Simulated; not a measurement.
# Pd4Ga4S4, a composed functional: a self-consistent calculation at fixed positions

Program: an electronic-structure code (development build), plane waves with its own PAW datasets. The cell is a known structure type with other elements put in, at an estimated volume. It was generated, and needn't be a real material.

## Input

Lengths are in Å, energies in eV and positions fractional. Keys for the starting density, mixing and convergence are left out.

```yaml
crystal:
  lattice:
    - [5.83873619, 0.0, 0.0]
    - [0.0, 5.83873619, 0.0]
    - [0.0, 0.0, 5.83873619]
  atoms:
    - { symbol: Pd, position: [0.2539, 0.7461, 0.2461] }
    - { symbol: Pd, position: [0.2461, 0.2539, 0.7461] }
    - { symbol: Pd, position: [0.7539, 0.7539, 0.7539] }
    - { symbol: Pd, position: [0.7461, 0.2461, 0.2539] }
    - { symbol: Ga, position: [0.12677, 0.12677, 0.12677] }
    - { symbol: Ga, position: [0.37323, 0.87323, 0.62677] }
    - { symbol: Ga, position: [0.62677, 0.37323, 0.87323] }
    - { symbol: Ga, position: [0.87323, 0.62677, 0.37323] }
    - { symbol: S, position: [0.63232, 0.86768, 0.13232] }
    - { symbol: S, position: [0.86768, 0.13232, 0.63232] }
    - { symbol: S, position: [0.13232, 0.63232, 0.86768] }
    - { symbol: S, position: [0.36768, 0.36768, 0.36768] }
kpoints:
  mp_grid: { grid: [3, 3, 3], shift: [0.5, 0.5, 0.5] }
magnetization:
  spin_polarized: false
scf:
  occupations: { method: fermi_dirac }
  lower_state_search: "off"
hamiltonian:
  pseudopotentials: { kind: paw }
  xc: { exchange: r2scan, correlation: pbesol }
basis:
  ecutwfc: 500
```

## Result

- Free energy: -46796.5560 eV per cell, -3899.7130 eV per atom (its zero depends on the PAW datasets)
- Energy extrapolated to zero smearing: -46796.4421 eV per cell
- Valence electrons: 148
- k-points at the start of the run: 4
- Spin: not polarised

Electrons near each atom are the smooth valence density's integral over a sphere (radii in Å: Pd 1.40, Ga 1.40, S 1.32). The spheres may overlap, only waves up to 11 Å⁻¹ are summed, and the values aren't ionic charges.

| Atom | Electrons |
|---|---|
| Pd 1 | 17.61 |
| Pd 2 | 17.61 |
| Pd 3 | 17.61 |
| Pd 4 | 17.61 |
| Ga 5 | 12.14 |
| Ga 6 | 12.14 |
| Ga 7 | 12.14 |
| Ga 8 | 12.14 |
| S 9 | 5.49 |
| S 10 | 5.49 |
| S 11 | 5.49 |
| S 12 | 5.49 |

Long-wave Fourier components of the smooth valence density, as its integral over the cell times exp(-iG·r), in electrons:

| h k l | d, Å | Re | Im |
|---|---|---|---|
| 0 1 1 | 4.129 | 0.00 | -11.9 |
| 0 1 -1 | 4.129 | 0.00 | -11.9 |
| 1 0 1 | 4.129 | 0.00 | -11.9 |
| 1 0 -1 | 4.129 | 0.00 | 11.9 |
| 1 1 0 | 4.129 | 0.00 | -11.9 |
| 1 -1 0 | 4.129 | 0.00 | -11.9 |
| 1 1 1 | 3.371 | 9.28 | -31.5 |
| 1 1 -1 | 3.371 | 9.28 | 31.5 |
| 1 -1 1 | 3.371 | 9.28 | 31.5 |
| 1 -1 -1 | 3.371 | 9.28 | -31.5 |
| 0 0 2 | 2.919 | -47.3 | 0.00 |
| 0 2 0 | 2.919 | -47.3 | 0.00 |
| 2 0 0 | 2.919 | -47.3 | 0.00 |
| 0 1 2 | 2.611 | 0.00 | -28.6 |

This state isn't known to be the ground state.
